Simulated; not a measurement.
# Ga2K2Se4, PBE: a self-consistent calculation at fixed positions

Program: an electronic-structure code (development build), plane waves with its own PAW datasets. The cell is a known structure type with other elements put in, then strained and with its atoms displaced. It was generated, and needn't be a real material.

## Input

Lengths are in Å, energies in eV and positions fractional. Keys for the starting density, mixing and convergence are left out.

```yaml
crystal:
  lattice:
    - [3.667401, 5.970509, -0.001619]
    - [3.654841, -5.962873, 0.007916]
    - [2.269812, 0.006614, -5.32734]
  atoms:
    - { symbol: Ga, position: [0.993804, 0.997756, 0.745853] }
    - { symbol: Ga, position: [0.984628, 0.991079, 0.272279] }
    - { symbol: K, position: [0.345821, 0.644669, 0.792569] }
    - { symbol: K, position: [0.637804, 0.342011, 0.251784] }
    - { symbol: Se, position: [0.276061, 0.092318, 0.907821] }
    - { symbol: Se, position: [0.903658, 0.710195, 0.564557] }
    - { symbol: Se, position: [0.686984, 0.911337, 0.096544] }
    - { symbol: Se, position: [0.09167, 0.289104, 0.384162] }
kpoints:
  mp_grid: { grid: [3, 3, 4], shift: [0.0, 0.5, 0.0] }
magnetization:
  spin_polarized: false
scf:
  occupations: { method: cold, width: 0.0121 }
  lower_state_search: "off"
hamiltonian:
  pseudopotentials: { kind: paw }
  xc: pbe
basis:
  ecutwfc: 420
```

## Result

- Free energy: -32523.4260 eV per cell, -4065.4282 eV per atom (its zero depends on the PAW datasets)
- Energy extrapolated to zero smearing: -32523.4260 eV per cell
- Valence electrons: 108
- k-points at the start of the run: 19
- Spin: not polarised

Electrons near each atom are the smooth valence density's integral over a sphere (radii in Å: Ga 1.40, K 1.40, Se 1.40). The spheres may overlap, only waves up to 11 Å⁻¹ are summed, and the values aren't ionic charges.

| Atom | Electrons |
|---|---|
| Ga 1 | 12.50 |
| Ga 2 | 12.97 |
| K 3 | 7.79 |
| K 4 | 7.78 |
| Se 5 | 15.23 |
| Se 6 | 15.38 |
| Se 7 | 15.14 |
| Se 8 | 15.31 |

Long-wave Fourier components of the smooth valence density, as the integral over the cell of the density times exp(-iG·r), in electrons:

| h k l | d, Å | Re | Im |
|---|---|---|---|
| 1 -1 0 | 5.967 | 36.7 | 1.92 |
| 1 0 0 | 5.871 | 30.0 | 0.53 |
| 0 1 0 | 5.864 | 31.7 | 0.14 |
| 0 0 1 | 5.329 | -0.13 | -4.28 |
| 1 0 1 | 4.857 | -10.2 | -4.81 |
| 0 1 1 | 4.848 | 5.71 | -0.87 |
| 1 -1 1 | 3.978 | 11.6 | 4.86 |
| 1 -1 -1 | 3.971 | -18.3 | 3.45 |
| 1 1 1 | 3.542 | 1.50 | 0.45 |
| 2 -1 0 | 3.428 | 25.6 | -2.63 |
| 1 -2 0 | 3.424 | 23.9 | 1.81 |
| 0 1 -1 | 3.410 | 32.5 | -1.41 |
| 1 0 -1 | 3.409 | -39.1 | -3.05 |
| 1 1 0 | 3.369 | -4.66 | 0.84 |

This state isn't known to be the ground state.
